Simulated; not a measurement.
# As4Nd2Ni4, PBE: a self-consistent calculation at fixed positions

Program: an electronic-structure code (development build), plane waves with its own PAW datasets. The cell is strained, with displaced atoms. It was generated, and needn't be a real material.

## Input

Lengths are in Å, energies in eV and positions fractional. Keys for the starting density, mixing and convergence are left out.

```yaml
crystal:
  lattice:
    - [3.996934, 0.004933, 0.003044]
    - [0.004933, 4.014249, -0.002802]
    - [0.007417, -0.006826, 9.831084]
  atoms:
    - { symbol: As, position: [0.790126, 0.225465, 0.503468] }
    - { symbol: As, position: [0.246539, 0.747142, 0.500946] }
    - { symbol: As, position: [0.237063, 0.256465, 0.869965] }
    - { symbol: As, position: [0.747954, 0.740994, 0.12289] }
    - { symbol: Nd, position: [0.2183, 0.23269, 0.23008] }
    - { symbol: Nd, position: [0.765027, 0.728699, 0.760087] }
    - { symbol: Ni, position: [0.745151, 0.23359, 0.99899] }
    - { symbol: Ni, position: [0.268075, 0.769057, 0.00413] }
    - { symbol: Ni, position: [0.264335, 0.214651, 0.629442] }
    - { symbol: Ni, position: [0.770532, 0.76251, 0.363389] }
kpoints:
  mp_grid: { grid: [5, 5, 2], shift: [0.0, 0.5, 0.0] }
magnetization:
  spin_polarized: false
scf:
  occupations: { method: fermi_dirac }
  lower_state_search: "off"
hamiltonian:
  pseudopotentials: { kind: paw }
  xc: pbe
basis:
  ecutwfc: 420
```

## Result

- Free energy: -57449.7841 eV per cell, -5744.9784 eV per atom (its zero depends on the PAW datasets)
- Energy extrapolated to zero smearing: -57449.1747 eV per cell
- Valence electrons: 160
- k-points at the start of the run: 26
- Spin: not polarised

Electrons near each atom are the smooth valence density's integral over a sphere (radii in Å: As 1.40, Nd 1.40, Ni 1.38). The spheres may overlap, only waves up to 11 Å⁻¹ are summed, and the values aren't ionic charges.

| Atom | Electrons |
|---|---|
| As 1 | 14.38 |
| As 2 | 14.36 |
| As 3 | 14.48 |
| As 4 | 14.57 |
| Nd 5 | 11.63 |
| Nd 6 | 11.65 |
| Ni 7 | 18.01 |
| Ni 8 | 18.03 |
| Ni 9 | 18.16 |
| Ni 10 | 18.02 |

Long-wave Fourier components of the smooth valence density, as its integral over the cell times exp(-iG·r), in electrons:

| h k l | d, Å | Re | Im |
|---|---|---|---|
| 0 0 1 | 9.831 | 5.39 | 0.05 |
| 0 0 2 | 4.915 | 33.7 | -2.75 |
| 0 1 0 | 4.014 | 8.21 | 0.40 |
| 1 0 0 | 3.997 | 5.00 | -0.17 |
| 0 1 -1 | 3.718 | -24.3 | 0.35 |
| 0 1 1 | 3.715 | 20.4 | -0.45 |
| 1 0 1 | 3.705 | 16.5 | -1.52 |
| 1 0 -1 | 3.701 | -26.1 | 3.28 |
| 0 0 3 | 3.277 | 10.5 | 0.15 |
| 0 1 -2 | 3.111 | 13.0 | 1.87 |
| 0 1 2 | 3.107 | -4.33 | -2.66 |
| 1 0 2 | 3.103 | -11.5 | 2.89 |
| 1 0 -2 | 3.099 | 8.58 | -4.49 |
| 1 1 0 | 2.836 | -11.8 | -4.04 |

This state isn't known to be the ground state.
